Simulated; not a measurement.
# Si2P6, PBE: a self-consistent calculation at fixed positions

Program: an electronic-structure code (development build), plane waves with its own PAW datasets. The cell is a known structure type with other elements put in, then strained and with its atoms displaced. It was generated, and needn't be a real material.

## Input

Lengths are in Å, energies in eV and positions fractional. Keys for the starting density, mixing and convergence are left out.

```yaml
crystal:
  lattice:
    - [3.539044, 2.062779, 3.321739]
    - [-3.532645, 2.004469, 3.35077]
    - [-0.047298, -4.042575, 3.321088]
  atoms:
    - { symbol: Si, position: [0.274781, 0.281022, 0.279814] }
    - { symbol: Si, position: [0.73566, 0.716947, 0.740134] }
    - { symbol: P, position: [0.802771, 0.258796, 0.8148] }
    - { symbol: P, position: [0.798731, 0.803045, 0.251622] }
    - { symbol: P, position: [0.254263, 0.791147, 0.809491] }
    - { symbol: P, position: [0.192938, 0.742789, 0.218695] }
    - { symbol: P, position: [0.747341, 0.212971, 0.200154] }
    - { symbol: P, position: [0.204305, 0.212737, 0.745056] }
kpoints:
  mp_grid: { grid: [4, 4, 4], shift: [0.5, 0.5, 0.0] }
magnetization:
  spin_polarized: false
scf:
  occupations: { method: gaussian, width: 0.0814 }
  lower_state_search: "off"
hamiltonian:
  pseudopotentials: { kind: paw }
  xc: pbe
basis:
  ecutwfc: 420
```

## Result

- Free energy: -5804.4918 eV per cell, -725.5615 eV per atom (its zero depends on the PAW datasets)
- Energy extrapolated to zero smearing: -5804.4865 eV per cell
- Valence electrons: 38
- k-points at the start of the run: 32
- Spin: not polarised

Electrons near each atom are the smooth valence density's integral over a sphere (radii in Å: Si 1.40, P 1.39). The spheres may overlap, only waves up to 11 Å⁻¹ are summed, and the values aren't ionic charges.

| Atom | Electrons |
|---|---|
| Si 1 | 3.17 |
| Si 2 | 3.12 |
| P 3 | 5.06 |
| P 4 | 4.89 |
| P 5 | 4.77 |
| P 6 | 4.95 |
| P 7 | 4.99 |
| P 8 | 4.81 |

Long-wave Fourier components of the smooth valence density, as its integral over the cell times exp(-iG·r), in electrons:

| h k l | d, Å | Re | Im |
|---|---|---|---|
| 1 0 0 | 5.231 | 3.68 | 0.04 |
| 0 1 0 | 5.209 | 2.32 | -0.13 |
| 0 0 1 | 5.180 | 3.68 | -0.25 |
| 0 1 1 | 3.888 | 2.25 | -0.39 |
| 1 1 0 | 3.869 | 2.24 | 0.30 |
| 1 0 1 | 3.839 | 2.31 | 0.52 |
| 1 0 -1 | 3.540 | -1.25 | 0.65 |
| 1 -1 0 | 3.535 | -1.40 | -0.04 |
| 0 1 -1 | 3.490 | -1.37 | 0.09 |
| 1 1 1 | 3.331 | 8.53 | -0.57 |
| 1 -1 -1 | 2.945 | -2.30 | -0.09 |
| 1 1 -1 | 2.910 | -2.19 | 0.08 |
| 1 -1 1 | 2.895 | -2.46 | 0.16 |
| 2 0 0 | 2.615 | -7.77 | 0.09 |

This state isn't known to be the ground state.
